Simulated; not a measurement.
# Cs2Br6Re, r2SCAN: a self-consistent calculation at fixed positions

Program: an electronic-structure code (development build), plane waves with its own PAW datasets. The cell is a known structure type with other elements put in, then strained and with its atoms displaced. It was generated, and needn't be a real material.

## Input

Lengths are in Å, energies in eV and positions fractional. Keys for the starting density, mixing and convergence are left out.

```yaml
crystal:
  lattice:
    - [-0.089326, 5.373401, 5.255633]
    - [5.353163, -0.07268, 5.238988]
    - [5.367545, 5.371137, -0.087062]
  atoms:
    - { symbol: Cs, position: [0.254965, 0.243735, 0.250957] }
    - { symbol: Cs, position: [0.751944, 0.752442, 0.74528] }
    - { symbol: Br, position: [0.772268, 0.228442, 0.235768] }
    - { symbol: Br, position: [0.222062, 0.774343, 0.234599] }
    - { symbol: Br, position: [0.233329, 0.762047, 0.773828] }
    - { symbol: Br, position: [0.777537, 0.223339, 0.770893] }
    - { symbol: Br, position: [0.232404, 0.235434, 0.763149] }
    - { symbol: Br, position: [0.775954, 0.772679, 0.227972] }
    - { symbol: Re, position: [0.00294, 0.997928, 0.003417] }
kpoints:
  mp_grid: { grid: [3, 3, 3], shift: [0.5, 0.0, 0.0] }
magnetization:
  spin_polarized: false
scf:
  occupations: { method: fermi_dirac, width: 0.0324 }
  lower_state_search: "off"
hamiltonian:
  pseudopotentials: { kind: paw }
  xc: r2scan
basis:
  ecutwfc: 500
```

## Result

- Free energy: -39019.7802 eV per cell, -4335.5311 eV per atom (its zero depends on the PAW datasets)
- Energy extrapolated to zero smearing: -39019.7478 eV per cell
- Valence electrons: 75
- k-points at the start of the run: 14
- Spin: not polarised

Electrons near each atom are the smooth valence density's integral over a sphere (radii in Å: Cs 1.40, Br 1.40, Re 1.40). The spheres may overlap, only waves up to 11 Å⁻¹ are summed, and the values aren't ionic charges.

| Atom | Electrons |
|---|---|
| Cs 1 | 6.68 |
| Cs 2 | 6.68 |
| Br 3 | 6.15 |
| Br 4 | 6.19 |
| Br 5 | 6.15 |
| Br 6 | 6.17 |
| Br 7 | 6.16 |
| Br 8 | 6.21 |
| Re 9 | 13.65 |

Long-wave Fourier components of the smooth valence density, as the integral over the cell of the density times exp(-iG·r), in electrons:

| h k l | d, Å | Re | Im |
|---|---|---|---|
| 1 0 0 | 6.238 | 17.6 | -0.30 |
| 0 0 1 | 6.237 | 16.4 | -0.27 |
| 0 1 0 | 6.212 | 17.4 | 0.16 |
| 1 1 1 | 6.102 | 16.9 | -0.41 |
| 1 0 1 | 5.408 | 11.0 | -0.69 |
| 0 1 1 | 5.404 | 10.8 | -0.47 |
| 1 1 0 | 5.290 | 10.9 | 0.80 |
| 1 -1 0 | 3.850 | 11.3 | -0.20 |
| 1 0 -1 | 3.818 | 11.0 | 0.22 |
| 0 1 -1 | 3.807 | 11.1 | 1.07 |
| 1 1 2 | 3.796 | 10.9 | 0.25 |
| 2 1 1 | 3.756 | 11.1 | -0.46 |
| 1 2 1 | 3.744 | 10.8 | 0.26 |
| 1 -1 -1 | 3.279 | 9.04 | -0.06 |

This state isn't known to be the ground state.
